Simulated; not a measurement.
# PtF, BLYP: a self-consistent calculation at fixed positions

Program: an electronic-structure code (development build), plane waves with its own PAW datasets. The cell is a known structure type with other elements put in, at an estimated volume, with no exact symmetry. It was generated, and needn't be a real material.

## Input

Lengths are in Å, energies in eV and positions fractional. Keys for the starting density, mixing and convergence are left out.

```yaml
crystal:
  lattice:
    - [0.00076883, 2.28081998, 2.27441851]
    - [2.28896527, 0.00413866, 2.27104766]
    - [2.29002152, 2.27850639, 0.00308241]
  atoms:
    - { symbol: Pt, position: [0.047475, 0.95063, 0.007199] }
    - { symbol: F, position: [0.467151, 0.462773, 0.581472] }
kpoints:
  mp_grid: { grid: [7, 7, 7], shift: [0.5, 0.5, 0.0] }
magnetization:
  spin_polarized: false
scf:
  occupations: { method: fermi_dirac }
  lower_state_search: "off"
hamiltonian:
  pseudopotentials: { kind: paw }
  xc: blyp
basis:
  ecutwfc: 420
```

## Result

- Free energy: -13355.5261 eV per cell, -6677.7631 eV per atom (its zero depends on the PAW datasets)
- Energy extrapolated to zero smearing: -13355.4907 eV per cell
- Valence electrons: 25
- k-points at the start of the run: 172
- Spin: not polarised

Electrons near each atom are the smooth valence density's integral over a sphere (radii in Å: Pt 1.40, F 0.96). The spheres may overlap, only waves up to 11 Å⁻¹ are summed, and the values aren't ionic charges.

| Atom | Electrons |
|---|---|
| Pt 1 | 16.88 |
| F 2 | 6.75 |

Long-wave Fourier components of the smooth valence density, as its integral over the cell times exp(-iG·r), in electrons:

| h k l | d, Å | Re | Im |
|---|---|---|---|
| 1 1 1 | 2.635 | 4.60 | 0.04 |
| 1 0 0 | 2.634 | 4.25 | -3.80 |
| 0 0 1 | 2.630 | 5.18 | 1.98 |
| 0 1 0 | 2.629 | 4.25 | 1.76 |
| 0 1 1 | 2.289 | 12.0 | 0.90 |
| 1 0 1 | 2.278 | 11.7 | -4.01 |
| 1 1 0 | 2.271 | 11.9 | 1.97 |
| 1 1 2 | 1.615 | 6.65 | -1.98 |
| 1 -1 0 | 1.614 | 6.39 | -2.45 |
| 1 0 -1 | 1.612 | 6.26 | 0.93 |
| 1 2 1 | 1.612 | 6.98 | 1.62 |
| 2 1 1 | 1.611 | 6.85 | -0.94 |
| 0 1 -1 | 1.606 | 6.02 | 3.44 |
| 1 2 2 | 1.379 | 0.34 | 1.37 |

This state isn't known to be the ground state.
